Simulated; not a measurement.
# Br6Tl2Sb2Cl, r2SCAN: a self-consistent calculation at fixed positions

Program: an electronic-structure code (development build), plane waves with its own PAW datasets. The cell is a crystal's, with a point defect. It was generated, and needn't be a real material.

## Input

Lengths are in Å, energies in eV and positions fractional. Keys for the starting density, mixing and convergence are left out.

```yaml
crystal:
  lattice:
    - [4.401429, 0.102857, -0.057438]
    - [2.035198, -7.168166, 0.12172]
    - [0.147252, 0.239671, -11.680422]
  atoms:
    - { symbol: Br, position: [0.944827, 0.169505, 0.763503] }
    - { symbol: Br, position: [0.07051, 0.813259, 0.245672] }
    - { symbol: Tl, position: [0.236551, 0.487411, 0.744186] }
    - { symbol: Tl, position: [0.71494, 0.509774, 0.242997] }
    - { symbol: Br, position: [0.670263, 0.687653, 0.944314] }
    - { symbol: Br, position: [0.33442, 0.283488, 0.443559] }
    - { symbol: Br, position: [0.369402, 0.280591, 0.062472] }
    - { symbol: Br, position: [0.6462, 0.687458, 0.546181] }
    - { symbol: Sb, position: [0.974845, 0.036006, 0.9858] }
    - { symbol: Sb, position: [0.994198, 0.030252, 0.490286] }
    - { symbol: Cl, position: [0.537939, 0.938131, 0.745955] }
kpoints:
  mp_grid: { grid: [4, 3, 2], shift: [0.5, 0.5, 0.5] }
magnetization:
  spin_polarized: false
scf:
  occupations: { method: fermi_dirac, width: 0.0321 }
  lower_state_search: "off"
hamiltonian:
  pseudopotentials: { kind: paw }
  xc: r2scan
basis:
  ecutwfc: 500
```

## Result

- Free energy: -53758.9955 eV per cell, -4887.1814 eV per atom (its zero depends on the PAW datasets)
- Energy extrapolated to zero smearing: -53758.9739 eV per cell
- Valence electrons: 105
- k-points at the start of the run: 12
- Spin: not polarised

Electrons near each atom are the smooth valence density's integral over a sphere (radii in Å: Br 1.40, Tl 1.40, Sb 1.40, Cl 1.28). The spheres may overlap, only waves up to 11 Å⁻¹ are summed, and the values aren't ionic charges.

| Atom | Electrons |
|---|---|
| Br 1 | 6.04 |
| Br 2 | 6.02 |
| Tl 3 | 11.13 |
| Tl 4 | 11.13 |
| Br 5 | 5.98 |
| Br 6 | 6.00 |
| Br 7 | 6.00 |
| Br 8 | 5.97 |
| Sb 9 | 12.62 |
| Sb 10 | 12.65 |
| Cl 11 | 6.22 |

Long-wave Fourier components of the smooth valence density, as its integral over the cell times exp(-iG·r), in electrons:

| h k l | d, Å | Re | Im |
|---|---|---|---|
| 0 0 1 | 11.670 | 0.39 | 6.51 |
| 0 1 0 | 7.209 | 7.26 | -3.35 |
| 0 1 -1 | 6.247 | -2.14 | -6.68 |
| 0 1 1 | 6.025 | 2.23 | 5.10 |
| 0 0 2 | 5.835 | 3.41 | 2.57 |
| 0 1 -2 | 4.628 | 26.3 | -11.1 |
| 0 1 2 | 4.449 | 28.1 | -1.71 |
| 1 0 0 | 4.260 | 13.6 | 3.18 |
| 1 1 0 | 4.153 | 12.2 | -3.87 |
| 1 0 1 | 4.048 | 8.28 | 1.56 |
| 1 0 -1 | 3.957 | -7.92 | 4.10 |
| 1 1 1 | 3.927 | -5.76 | -5.78 |
| 1 1 -1 | 3.899 | 7.28 | 7.60 |
| 0 0 3 | 3.890 | -2.45 | -4.41 |

This state isn't known to be the ground state.
